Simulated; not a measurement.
# CdBr, r2SCAN: a self-consistent calculation at fixed positions

Program: an electronic-structure code (development build), plane waves with its own PAW datasets. The cell is a known structure type with other elements put in, at an estimated volume. It was generated, and needn't be a real material.

## Input

Lengths are in Å, energies in eV and positions fractional. Keys for the starting density, mixing and convergence are left out.

```yaml
crystal:
  lattice:
    - [0.0, 2.978238, 2.978238]
    - [2.978238, 0.0, 2.978238]
    - [2.978238, 2.978238, 0.0]
  atoms:
    - { symbol: Cd, position: [0.0, 0.0, 0.0] }
    - { symbol: Br, position: [0.5, 0.5, 0.5] }
kpoints:
  mp_grid: { grid: [5, 5, 5], shift: [0.0, 0.0, 0.0] }
magnetization:
  spin_polarized: false
scf:
  occupations: { method: fermi_dirac }
  lower_state_search: "off"
hamiltonian:
  pseudopotentials: { kind: paw }
  xc: r2scan
basis:
  ecutwfc: 500
```

## Result

- Free energy: -11061.7290 eV per cell, -5530.8645 eV per atom (its zero depends on the PAW datasets)
- Energy extrapolated to zero smearing: -11061.7032 eV per cell
- Valence electrons: 27
- k-points at the start of the run: 10
- Spin: not polarised

Electrons near each atom are the smooth valence density's integral over a sphere (radii in Å: Cd 1.40, Br 1.40). The spheres may overlap, only waves up to 11 Å⁻¹ are summed, and the values aren't ionic charges.

| Atom | Electrons |
|---|---|
| Cd 1 | 18.61 |
| Br 2 | 6.09 |

Long-wave Fourier components of the smooth valence density, as its integral over the cell times exp(-iG·r), in electrons:

| h k l | d, Å | Re | Im |
|---|---|---|---|
| 0 0 1 | 3.439 | 11.1 | 0.00 |
| 0 1 0 | 3.439 | 11.1 | 0.00 |
| 1 0 0 | 3.439 | 11.1 | 0.00 |
| 1 1 1 | 3.439 | 11.1 | 0.00 |
| 0 1 1 | 2.978 | 16.2 | 0.00 |
| 1 0 1 | 2.978 | 16.2 | 0.00 |
| 1 1 0 | 2.978 | 16.2 | 0.00 |
| 0 1 -1 | 2.106 | 10.9 | 0.00 |
| 1 0 -1 | 2.106 | 10.9 | 0.00 |
| 1 1 2 | 2.106 | 10.9 | 0.00 |
| 1 2 1 | 2.106 | 10.9 | 0.00 |
| 1 -1 0 | 2.106 | 10.9 | 0.00 |
| 2 1 1 | 2.106 | 10.9 | 0.00 |
| 0 1 2 | 1.796 | 7.71 | 0.00 |

This state isn't known to be the ground state.
